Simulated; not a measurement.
# Sn2H6, PBE: a self-consistent calculation at fixed positions

Program: an electronic-structure code (development build), plane waves with its own PAW datasets. The cell is a known structure type with other elements put in, at an estimated volume. It was generated, and needn't be a real material.

## Input

Lengths are in Å, energies in eV and positions fractional. Keys for the starting density, mixing and convergence are left out.

```yaml
crystal:
  lattice:
    - [2.415451, 4.183682, 0.0]
    - [-2.415451, 4.183682, 0.0]
    - [0.0, -2.789121, 4.279114]
  atoms:
    - { symbol: Sn, position: [0.0, 0.0, 0.0] }
    - { symbol: Sn, position: [0.5, 0.5, 0.5] }
    - { symbol: H, position: [0.878, 0.622, 0.75] }
    - { symbol: H, position: [0.25, 0.878, 0.75] }
    - { symbol: H, position: [0.622, 0.25, 0.75] }
    - { symbol: H, position: [0.122, 0.378, 0.25] }
    - { symbol: H, position: [0.75, 0.122, 0.25] }
    - { symbol: H, position: [0.378, 0.75, 0.25] }
kpoints:
  mp_grid: { grid: [5, 5, 4], shift: [0.0, 0.0, 0.5] }
magnetization:
  spin_polarized: false
scf:
  occupations: { method: gaussian, width: 0.1093 }
  lower_state_search: "off"
hamiltonian:
  pseudopotentials: { kind: paw }
  xc: pbe
basis:
  ecutwfc: 420
```

## Result

- Free energy: -12139.5811 eV per cell, -1517.4476 eV per atom (its zero depends on the PAW datasets)
- Energy extrapolated to zero smearing: -12139.5776 eV per cell
- Valence electrons: 34
- k-points at the start of the run: 30
- Spin: not polarised

Electrons near each atom are the smooth valence density's integral over a sphere (radii in Å: Sn 1.40, H 0.66). The spheres may overlap, only waves up to 11 Å⁻¹ are summed, and the values aren't ionic charges.

| Atom | Electrons |
|---|---|
| Sn 1 | 12.55 |
| Sn 2 | 12.55 |
| H 3 | 0.70 |
| H 4 | 0.69 |
| H 5 | 0.69 |
| H 6 | 0.70 |
| H 7 | 0.69 |
| H 8 | 0.69 |

Long-wave Fourier components of the smooth valence density, as its integral over the cell times exp(-iG·r), in electrons:

| h k l | d, Å | Re | Im |
|---|---|---|---|
| 0 1 -1 | 3.505 | 19.0 | 0.00 |
| 1 1 0 | 3.505 | 19.0 | 0.00 |
| 1 0 -1 | 3.505 | 19.0 | 0.00 |
| 0 1 1 | 2.546 | 13.5 | 0.00 |
| 1 1 -2 | 2.546 | 13.5 | 0.00 |
| 1 0 1 | 2.546 | 13.5 | 0.00 |
| 1 2 -1 | 2.416 | 11.5 | 0.00 |
| 1 -1 0 | 2.416 | 11.5 | 0.00 |
| 2 1 -1 | 2.416 | 11.5 | 0.00 |
| 0 0 2 | 2.140 | 8.37 | 0.00 |
| 1 2 0 | 2.103 | 2.48 | 0.00 |
| 1 2 -2 | 2.103 | -2.47 | 0.00 |
| 1 -1 1 | 2.103 | 2.48 | 0.00 |
| 1 -1 -1 | 2.103 | -2.48 | 0.00 |

This state isn't known to be the ground state.
